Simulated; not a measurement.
# C2Cl6, r2SCAN: a self-consistent calculation at fixed positions

Program: an electronic-structure code (development build), plane waves with its own PAW datasets. The system is an isolated atom, molecule or cluster in a periodic box.

## Input

Lengths are in Å, energies in eV and positions fractional. Keys for the starting density, mixing and convergence are left out.

```yaml
crystal:
  lattice:
    - [11.957384, 0.0, 0.0]
    - [0.0, 11.743152, 0.0]
    - [0.0, 0.0, 11.964312]
  atoms:
    - { symbol: C, position: [0.499448379, 0.509333186, 0.440297358] }
    - { symbol: C, position: [0.502868309, 0.488902649, 0.564687319] }
    - { symbol: Cl, position: [0.549272822, 0.393062122, 0.359240835] }
    - { symbol: Cl, position: [0.359448968, 0.537811367, 0.393390734] }
    - { symbol: Cl, position: [0.583021569, 0.633993565, 0.406823432] }
    - { symbol: Cl, position: [0.640551032, 0.458988123, 0.612879372] }
    - { symbol: Cl, position: [0.418480775, 0.366006435, 0.60400244] }
    - { symbol: Cl, position: [0.449662095, 0.608645579, 0.640759165] }
kpoints:
  mp_grid: { grid: [1, 1, 1], shift: [0.0, 0.0, 0.0] }
magnetization:
  spin_polarized: false
scf:
  occupations: { method: fixed }
  lower_state_search: "off"
hamiltonian:
  pseudopotentials: { kind: paw }
  xc: r2scan
basis:
  ecutwfc: 500
```

## Result

- Free energy: -7005.8623 eV per cell, -875.7328 eV per atom (its zero depends on the PAW datasets)
- Valence electrons: 50
- k-points at the start of the run: 1
- Spin: not polarised

Electrons near each atom are the smooth valence density's integral over a sphere (radii in Å: C 1.06, Cl 1.28). The spheres may overlap, only waves up to 11 Å⁻¹ are summed, and the values aren't ionic charges.

| Atom | Electrons |
|---|---|
| C 1 | 4.24 |
| C 2 | 4.24 |
| Cl 3 | 6.34 |
| Cl 4 | 6.32 |
| Cl 5 | 6.30 |
| Cl 6 | 6.34 |
| Cl 7 | 6.30 |
| Cl 8 | 6.32 |

Long-wave Fourier components of the smooth valence density, as its integral over the cell times exp(-iG·r), in electrons:

| h k l | d, Å | Re | Im |
|---|---|---|---|
| 0 0 1 | 11.964 | -36.7 | 0.69 |
| 1 0 0 | 11.957 | -40.5 | 0.06 |
| 0 1 0 | 11.743 | -39.9 | -0.11 |
| 1 0 1 | 8.458 | 30.1 | -0.61 |
| 1 0 -1 | 8.458 | 29.4 | 0.49 |
| 0 1 1 | 8.381 | 31.0 | -0.60 |
| 0 1 -1 | 8.381 | 27.9 | 0.35 |
| 1 1 0 | 8.378 | 32.1 | 0.06 |
| 1 -1 0 | 8.378 | 31.8 | -0.13 |
| 1 1 1 | 6.863 | -22.5 | 0.49 |
| 1 1 -1 | 6.863 | -24.1 | -0.29 |
| 1 -1 1 | 6.863 | -22.4 | 0.26 |
| 1 -1 -1 | 6.863 | -25.6 | -0.44 |
| 0 0 2 | 5.982 | 8.53 | -0.49 |

This state isn't known to be the ground state.
